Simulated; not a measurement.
# F14Na2Au2CdSn, a composed functional: a self-consistent calculation at fixed positions

Program: an electronic-structure code (development build), plane waves with its own PAW datasets. The cell is a stack of two films. It was generated, and needn't be a real material.

## Input

Lengths are in Å, energies in eV and positions fractional. Keys for the starting density, mixing and convergence are left out.

```yaml
crystal:
  lattice:
    - [5.500376, 0.033387, -0.023779]
    - [-2.716766, 5.62064, -0.005748]
    - [-0.044056, -0.032644, 10.503158]
  atoms:
    - { symbol: F, position: [0.053143, 0.823211, 0.227591] }
    - { symbol: F, position: [0.303659, 0.046259, 0.499852] }
    - { symbol: F, position: [0.614644, 0.662543, 0.037443] }
    - { symbol: F, position: [0.586192, 0.883348, 0.309831] }
    - { symbol: F, position: [0.799809, 0.316311, 0.160872] }
    - { symbol: F, position: [0.053513, 0.534667, 0.430995] }
    - { symbol: F, position: [0.51936, 0.468692, 0.357888] }
    - { symbol: F, position: [0.270048, 0.245997, 0.085003] }
    - { symbol: Na, position: [0.859314, 0.795368, 0.469378] }
    - { symbol: Na, position: [0.237628, 0.561449, 0.193754] }
    - { symbol: Au, position: [0.935097, 0.947777, 0.060264] }
    - { symbol: Au, position: [0.552235, 0.173652, 0.334595] }
    - { symbol: F, position: [0.620469, 0.779016, 0.942854] }
    - { symbol: F, position: [0.087768, 0.880748, 0.783843] }
    - { symbol: F, position: [0.613901, 0.946053, 0.704806] }
    - { symbol: F, position: [0.702962, 0.516405, 0.609774] }
    - { symbol: F, position: [0.235375, 0.400624, 0.768581] }
    - { symbol: F, position: [0.700688, 0.338359, 0.851943] }
    - { symbol: Cd, position: [0.985601, 0.283552, 0.58493] }
    - { symbol: Sn, position: [0.659824, 0.639681, 0.778707] }
kpoints:
  mp_grid: { grid: [4, 3, 2], shift: [0.5, 0.0, 0.5] }
magnetization:
  spin_polarized: false
scf:
  occupations: { method: fermi_dirac }
  lower_state_search: "off"
hamiltonian:
  pseudopotentials: { kind: paw }
  xc:
    exchange: { pbe: { weight: 1.0, kappa: 1.061, mu: 0.1828 } }
    correlation: pbe
basis:
  ecutwfc: 420
```

## Result

- Free energy: -54642.7009 eV per cell, -2732.1350 eV per atom (its zero depends on the PAW datasets)
- Energy extrapolated to zero smearing: -54642.5771 eV per cell
- Valence electrons: 188
- k-points at the start of the run: 12
- Spin: not polarised

Electrons near each atom are the smooth valence density's integral over a sphere (radii in Å: F 0.96, Na 1.40, Au 1.40, Cd 1.40, Sn 1.40). The spheres may overlap, only waves up to 11 Å⁻¹ are summed, and the values aren't ionic charges.

| Atom | Electrons |
|---|---|
| F 1 | 6.64 |
| F 2 | 6.60 |
| F 3 | 7.22 |
| F 4 | 6.71 |
| F 5 | 6.58 |
| F 6 | 6.63 |
| F 7 | 6.69 |
| F 8 | 6.67 |
| Na 9 | 8.36 |
| Na 10 | 8.30 |
| Au 11 | 18.13 |
| Au 12 | 17.87 |
| F 13 | 7.28 |
| F 14 | 6.60 |
| F 15 | 6.61 |
| F 16 | 6.72 |
| F 17 | 6.64 |
| F 18 | 6.61 |
| Cd 19 | 18.37 |
| Sn 20 | 12.35 |

Long-wave Fourier components of the smooth valence density, as its integral over the cell times exp(-iG·r), in electrons:

| h k l | d, Å | Re | Im |
|---|---|---|---|
| 0 0 1 | 10.503 | -9.27 | -9.43 |
| 0 1 0 | 5.637 | -0.99 | -1.36 |
| 0 0 2 | 5.251 | -6.59 | -5.90 |
| 0 1 -1 | 4.980 | 11.9 | 31.2 |
| 1 0 0 | 4.966 | 3.79 | 28.5 |
| 0 1 1 | 4.954 | 3.74 | 7.78 |
| 1 -1 0 | 4.920 | 21.1 | 0.24 |
| 1 0 -1 | 4.508 | 8.59 | -3.63 |
| 1 0 1 | 4.472 | -11.3 | 9.45 |
| 1 -1 -1 | 4.464 | 38.8 | -7.67 |
| 1 -1 1 | 4.447 | 17.8 | 20.5 |
| 0 1 -2 | 3.854 | 19.7 | -0.59 |
| 0 1 2 | 3.831 | -0.21 | -2.88 |
| 1 0 -2 | 3.627 | 28.7 | 40.4 |

This state isn't known to be the ground state.
